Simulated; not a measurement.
# Sc, PBEsol: a self-consistent calculation at fixed positions

Program: an electronic-structure code (development build), plane waves with its own PAW datasets. The cell is a known structure type with other elements put in, at an estimated volume. It was generated, and needn't be a real material.

## Input

Lengths are in Å, energies in eV and positions fractional. Keys for the starting density, mixing and convergence are left out.

```yaml
crystal:
  lattice:
    - [-1.695056, 1.695056, 1.695056]
    - [1.695056, -1.695056, 1.695056]
    - [1.695056, 1.695056, -1.695056]
  atoms:
    - { symbol: Sc, position: [0.0, 0.0, 0.0] }
kpoints:
  mp_grid: { grid: [7, 7, 7], shift: [0.5, 0.5, 0.5] }
magnetization:
  spin_polarized: false
scf:
  occupations: { method: fermi_dirac, width: 0.0134 }
  lower_state_search: "off"
hamiltonian:
  pseudopotentials: { kind: paw }
  xc: pbesol
basis:
  ecutwfc: 420
```

## Result

- Free energy: -2111.0682 eV per cell, -2111.0682 eV per atom (its zero depends on the PAW datasets)
- Energy extrapolated to zero smearing: -2111.0671 eV per cell
- Valence electrons: 11
- k-points at the start of the run: 20
- Spin: not polarised

Electrons near each atom are the smooth valence density's integral over a sphere (radii in Å: Sc 1.40). The spheres may overlap, only waves up to 11 Å⁻¹ are summed, and the values aren't ionic charges.

| Atom | Electrons |
|---|---|
| Sc 1 | 9.79 |

Long-wave Fourier components of the smooth valence density, as its integral over the cell times exp(-iG·r), in electrons:

| h k l | d, Å | Re | Im |
|---|---|---|---|
| 0 0 1 | 2.397 | 5.08 | 0.00 |
| 0 1 0 | 2.397 | 5.08 | 0.00 |
| 0 1 -1 | 2.397 | 5.08 | 0.00 |
| 1 0 0 | 2.397 | 5.08 | 0.00 |
| 1 0 -1 | 2.397 | 5.08 | 0.00 |
| 1 -1 0 | 2.397 | 5.08 | 0.00 |
| 1 1 -1 | 1.695 | 3.21 | 0.00 |
| 1 -1 1 | 1.695 | 3.21 | 0.00 |
| 1 -1 -1 | 1.695 | 3.21 | 0.00 |
| 0 1 -2 | 1.384 | 1.92 | 0.00 |
| 0 2 -1 | 1.384 | 1.92 | 0.00 |
| 1 0 1 | 1.384 | 1.92 | 0.00 |
| 1 1 0 | 1.384 | 1.92 | 0.00 |
| 1 1 -2 | 1.384 | 1.92 | 0.00 |

This state isn't known to be the ground state.
